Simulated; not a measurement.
# Na4Au4, a composed functional: a self-consistent calculation at fixed positions

Program: an electronic-structure code (development build), plane waves with its own PAW datasets. The cell is a known structure type with other elements put in, then strained and with its atoms displaced. It was generated, and needn't be a real material.

## Input

Lengths are in Å, energies in eV and positions fractional. Keys for the starting density, mixing and convergence are left out.

```yaml
crystal:
  lattice:
    - [7.327205, -0.064566, -0.013281]
    - [-0.038215, 4.310834, 0.038747]
    - [-0.010191, 0.050235, 5.561085]
  atoms:
    - { symbol: Na, position: [0.185676, 0.241036, 0.643602] }
    - { symbol: Na, position: [0.312275, 0.743425, 0.134077] }
    - { symbol: Na, position: [0.68801, 0.259899, 0.857292] }
    - { symbol: Na, position: [0.820535, 0.747494, 0.363369] }
    - { symbol: Au, position: [0.041349, 0.244371, 0.136312] }
    - { symbol: Au, position: [0.459614, 0.753028, 0.629729] }
    - { symbol: Au, position: [0.536409, 0.247289, 0.369058] }
    - { symbol: Au, position: [0.955772, 0.758104, 0.86653] }
kpoints:
  mp_grid: { grid: [3, 4, 3], shift: [0.0, 0.0, 0.0] }
magnetization:
  spin_polarized: false
scf:
  occupations: { method: tetrahedron }
  lower_state_search: "off"
hamiltonian:
  pseudopotentials: { kind: paw }
  xc: { exchange: { rpw86: 0.17, rpbe: 0.83 }, correlation: lyp }
basis:
  ecutwfc: 420
```

## Result

- Free energy: -58608.6810 eV per cell, -7326.0851 eV per atom (its zero depends on the PAW datasets)
- Valence electrons: 112
- k-points at the start of the run: 19
- Spin: not polarised

Electrons near each atom are the smooth valence density's integral over a sphere (radii in Å: Na 1.40, Au 1.40). The spheres may overlap, only waves up to 11 Å⁻¹ are summed, and the values aren't ionic charges.

| Atom | Electrons |
|---|---|
| Na 1 | 8.37 |
| Na 2 | 8.37 |
| Na 3 | 8.37 |
| Na 4 | 8.36 |
| Au 5 | 17.91 |
| Au 6 | 17.92 |
| Au 7 | 17.92 |
| Au 8 | 17.91 |

Long-wave Fourier components of the smooth valence density, as its integral over the cell times exp(-iG·r), in electrons:

| h k l | d, Å | Re | Im |
|---|---|---|---|
| 1 0 0 | 7.326 | 0.26 | -0.25 |
| 0 0 1 | 5.560 | -0.56 | 0.23 |
| 1 0 -1 | 4.436 | 32.4 | 0.36 |
| 1 0 1 | 4.422 | 30.8 | -0.24 |
| 0 1 0 | 4.310 | 1.35 | 0.01 |
| 1 -1 0 | 3.744 | 1.62 | -0.81 |
| 1 1 0 | 3.686 | 0.53 | -0.30 |
| 2 0 0 | 3.663 | 27.9 | 1.42 |
| 0 1 1 | 3.436 | -17.6 | 0.59 |
| 0 1 -1 | 3.377 | 16.8 | -0.28 |
| 1 -1 -1 | 3.131 | -7.13 | 0.24 |
| 1 1 1 | 3.092 | 9.32 | 0.38 |
| 1 -1 1 | 3.081 | -6.10 | 0.76 |
| 2 0 -1 | 3.064 | 1.07 | 0.90 |

This state isn't known to be the ground state.
